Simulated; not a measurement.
# Sc2Cu2O4, a composed functional: a self-consistent calculation at fixed positions

Program: an electronic-structure code (development build), plane waves with its own PAW datasets. The cell is a known structure type with other elements put in, at an estimated volume. It was generated, and needn't be a real material.

## Input

Lengths are in Å, energies in eV and positions fractional. Keys for the starting density, mixing and convergence are left out.

```yaml
crystal:
  lattice:
    - [3.8934377, 0.0, 0.0]
    - [1.94671835, -5.23431272, 0.0]
    - [0.0, 0.0, -4.82893185]
  atoms:
    - { symbol: Sc, position: [0.3, 0.4, 0.75] }
    - { symbol: Sc, position: [0.7, 0.6, 0.25] }
    - { symbol: Cu, position: [0.0, 0.0, 0.75] }
    - { symbol: Cu, position: [0.0, 0.0, 0.25] }
    - { symbol: O, position: [0.106, 0.788, 0.0] }
    - { symbol: O, position: [0.894, 0.212, 0.5] }
    - { symbol: O, position: [0.894, 0.212, 0.0] }
    - { symbol: O, position: [0.106, 0.788, 0.5] }
kpoints:
  mp_grid: { grid: [5, 4, 4], shift: [0.5, 0.0, 0.5] }
magnetization:
  spin_polarized: false
scf:
  occupations: { method: fermi_dirac }
  lower_state_search: "off"
hamiltonian:
  pseudopotentials: { kind: paw }
  xc: { exchange: slater, correlation: none }
basis:
  ecutwfc: 420
```

## Result

- Free energy: -19211.2312 eV per cell, -2401.4039 eV per atom (its zero depends on the PAW datasets)
- Energy extrapolated to zero smearing: -19211.1480 eV per cell
- Valence electrons: 84
- k-points at the start of the run: 22
- Spin: not polarised

Electrons near each atom are the smooth valence density's integral over a sphere (radii in Å: Sc 1.40, Cu 1.40, O 0.95). The spheres may overlap, only waves up to 11 Å⁻¹ are summed, and the values aren't ionic charges.

| Atom | Electrons |
|---|---|
| Sc 1 | 9.49 |
| Sc 2 | 9.49 |
| Cu 3 | 22.59 |
| Cu 4 | 22.59 |
| O 5 | 5.95 |
| O 6 | 5.95 |
| O 7 | 5.95 |
| O 8 | 5.95 |

Long-wave Fourier components of the smooth valence density, as its integral over the cell times exp(-iG·r), in electrons:

| h k l | d, Å | Re | Im |
|---|---|---|---|
| 0 1 0 | 5.234 | 25.0 | 0.00 |
| 1 0 0 | 3.649 | 42.1 | 0.00 |
| 1 1 0 | 3.649 | 42.1 | 0.00 |
| 0 1 1 | 3.549 | 8.33 | 0.00 |
| 0 1 -1 | 3.549 | -8.33 | 0.00 |
| 1 0 1 | 2.911 | 11.6 | 0.00 |
| 1 0 -1 | 2.911 | -11.6 | 0.00 |
| 1 1 1 | 2.911 | -11.6 | 0.00 |
| 1 1 -1 | 2.911 | 11.6 | 0.00 |
| 0 2 0 | 2.617 | 16.1 | 0.00 |
| 1 -1 0 | 2.599 | 29.1 | 0.00 |
| 1 2 0 | 2.599 | 29.1 | 0.00 |
| 0 0 2 | 2.414 | -21.2 | 0.00 |
| 0 2 1 | 2.301 | -9.26 | 0.00 |

This state isn't known to be the ground state.
